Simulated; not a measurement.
# Al2F10Mn2, r2SCAN: a self-consistent calculation at fixed positions

Program: an electronic-structure code (development build), plane waves with its own PAW datasets. The cell matches entry 1533057 of the Crystallography Open Database, at 0.994 times its volume per atom.

## Input

Lengths are in Å, energies in eV and positions fractional. Keys for the starting density, mixing and convergence are left out.

```yaml
crystal:
  lattice:
    - [-9.521803, 0.0, 0.0]
    - [0.0, 0.0, 3.573171]
    - [0.0, 4.915606, 1.786586]
  atoms:
    - { symbol: Al, position: [0.75, 0.818, 0.408] }
    - { symbol: Al, position: [0.25, 0.226, 0.592] }
    - { symbol: F, position: [0.885, 0.721, 0.658] }
    - { symbol: F, position: [0.115, 0.379, 0.342] }
    - { symbol: F, position: [0.615, 0.721, 0.658] }
    - { symbol: F, position: [0.385, 0.379, 0.342] }
    - { symbol: F, position: [0.75, 0.286, 0.392] }
    - { symbol: F, position: [0.25, 0.678, 0.608] }
    - { symbol: F, position: [0.888, 0.938, 0.124] }
    - { symbol: F, position: [0.112, 0.062, 0.876] }
    - { symbol: F, position: [0.612, 0.938, 0.124] }
    - { symbol: F, position: [0.388, 0.062, 0.876] }
    - { symbol: Mn, position: [0.0, 0.499, 0.0] }
    - { symbol: Mn, position: [0.5, 0.499, 0.0] }
kpoints:
  mp_grid: { grid: [2, 5, 4], shift: [0.0, 0.5, 0.0] }
magnetization:
  spin_polarized: false
scf:
  occupations: { method: fermi_dirac }
  lower_state_search: "off"
hamiltonian:
  pseudopotentials: { kind: paw }
  xc: r2scan
basis:
  ecutwfc: 500
```

## Result

- Free energy: -16996.4947 eV per cell, -1214.0353 eV per atom (its zero depends on the PAW datasets)
- Energy extrapolated to zero smearing: -16996.2739 eV per cell
- Valence electrons: 106
- k-points at the start of the run: 22
- Spin: not polarised

Electrons near each atom are the smooth valence density's integral over a sphere (radii in Å: Al 1.40, F 0.96, Mn 1.40). The spheres may overlap, only waves up to 11 Å⁻¹ are summed, and the values aren't ionic charges.

| Atom | Electrons |
|---|---|
| Al 1 | 4.61 |
| Al 2 | 4.61 |
| F 3 | 6.80 |
| F 4 | 6.80 |
| F 5 | 6.80 |
| F 6 | 6.80 |
| F 7 | 6.87 |
| F 8 | 6.87 |
| F 9 | 6.76 |
| F 10 | 6.76 |
| F 11 | 6.76 |
| F 12 | 6.76 |
| Mn 13 | 14.18 |
| Mn 14 | 14.18 |

Long-wave Fourier components of the smooth valence density, as the integral over the cell of the density times exp(-iG·r), in electrons:

| h k l | d, Å | Re | Im |
|---|---|---|---|
| 0 0 1 | 4.916 | 17.1 | 0.00 |
| 2 0 0 | 4.761 | 17.0 | 0.00 |
| 1 0 1 | 4.368 | 6.44 | 0.00 |
| 1 0 -1 | 4.368 | -6.44 | 0.00 |
| 2 0 1 | 3.420 | 33.1 | 0.00 |
| 2 0 -1 | 3.420 | 33.1 | 0.00 |
| 0 1 0 | 3.358 | -14.5 | 2.77 |
| 0 1 1 | 3.358 | -14.5 | 2.77 |
| 1 1 1 | 3.167 | 8.30 | -5.50 |
| 1 -1 -1 | 3.167 | -8.30 | -5.50 |
| 1 1 0 | 3.167 | -8.30 | 5.50 |
| 1 -1 0 | 3.167 | 8.30 | 5.50 |
| 2 1 0 | 2.744 | -14.3 | 0.68 |
| 2 1 1 | 2.744 | -14.3 | 0.68 |

This state isn't known to be the ground state. Spin polarisation was switched off, and a magnetic state may lie much lower.
